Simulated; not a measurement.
# F8P2Cl2Sn4, BLYP: a self-consistent calculation at fixed positions

Program: an electronic-structure code (development build), plane waves with its own PAW datasets. The cell is a known structure type with other elements put in, at an estimated volume. It was generated, and needn't be a real material.

## Input

Lengths are in Å, energies in eV and positions fractional. Keys for the starting density, mixing and convergence are left out.

```yaml
crystal:
  lattice:
    - [-14.091013, 0.0, 0.0]
    - [0.0, 0.0, 4.940192]
    - [0.0, 4.519651, 2.470096]
  atoms:
    - { symbol: F, position: [0.838, 0.296, 0.6] }
    - { symbol: F, position: [0.162, 0.896, 0.4] }
    - { symbol: F, position: [0.662, 0.296, 0.6] }
    - { symbol: F, position: [0.338, 0.896, 0.4] }
    - { symbol: F, position: [0.75, 0.945, 0.074] }
    - { symbol: F, position: [0.25, 0.019, 0.926] }
    - { symbol: P, position: [0.75, 0.043, 0.73] }
    - { symbol: P, position: [0.25, 0.773, 0.27] }
    - { symbol: Cl, position: [0.0, 0.5, 0.0] }
    - { symbol: Cl, position: [0.5, 0.5, 0.0] }
    - { symbol: F, position: [0.75, 0.767, 0.652] }
    - { symbol: F, position: [0.25, 0.419, 0.348] }
    - { symbol: Sn, position: [0.8864, 0.8089, 0.3822] }
    - { symbol: Sn, position: [0.1136, 0.1911, 0.6178] }
    - { symbol: Sn, position: [0.6136, 0.8089, 0.3822] }
    - { symbol: Sn, position: [0.3864, 0.1911, 0.6178] }
kpoints:
  mp_grid: { grid: [2, 4, 4], shift: [0.0, 0.0, 0.5] }
magnetization:
  spin_polarized: false
scf:
  occupations: { method: fermi_dirac, width: 0.0932 }
  lower_state_search: "off"
hamiltonian:
  pseudopotentials: { kind: paw }
  xc: blyp
basis:
  ecutwfc: 420
```

## Result

- Free energy: -34325.3129 eV per cell, -2145.3321 eV per atom (its zero depends on the PAW datasets)
- Energy extrapolated to zero smearing: -34325.1994 eV per cell
- Valence electrons: 136
- k-points at the start of the run: 12
- Spin: not polarised

Electrons near each atom are the smooth valence density's integral over a sphere (radii in Å: F 0.96, P 1.39, Cl 1.28, Sn 1.40). The spheres may overlap, only waves up to 11 Å⁻¹ are summed, and the values aren't ionic charges.

| Atom | Electrons |
|---|---|
| F 1 | 6.80 |
| F 2 | 6.80 |
| F 3 | 6.80 |
| F 4 | 6.80 |
| F 5 | 6.86 |
| F 6 | 6.86 |
| P 7 | 8.40 |
| P 8 | 8.40 |
| Cl 9 | 6.12 |
| Cl 10 | 6.12 |
| F 11 | 6.89 |
| F 12 | 6.89 |
| Sn 13 | 12.06 |
| Sn 14 | 12.06 |
| Sn 15 | 12.06 |
| Sn 16 | 12.06 |

Long-wave Fourier components of the smooth valence density, as its integral over the cell times exp(-iG·r), in electrons:

| h k l | d, Å | Re | Im |
|---|---|---|---|
| 2 0 0 | 7.045 | -26.5 | 0.00 |
| 0 0 1 | 4.520 | -37.6 | 0.00 |
| 0 1 0 | 4.335 | 21.2 | 2.25 |
| 0 1 1 | 4.335 | 21.2 | 2.25 |
| 1 0 1 | 4.304 | -4.10 | 0.00 |
| 1 0 -1 | 4.304 | 4.10 | 0.00 |
| 1 1 0 | 4.143 | -16.8 | -3.20 |
| 1 1 1 | 4.143 | 16.8 | 3.20 |
| 1 -1 0 | 4.143 | 16.8 | -3.20 |
| 1 -1 -1 | 4.143 | -16.8 | 3.20 |
| 2 0 1 | 3.804 | 10.7 | 0.00 |
| 2 0 -1 | 3.804 | 10.7 | 0.00 |
| 2 1 0 | 3.692 | -19.1 | -4.09 |
| 2 1 1 | 3.692 | -19.1 | -4.09 |

This state isn't known to be the ground state.
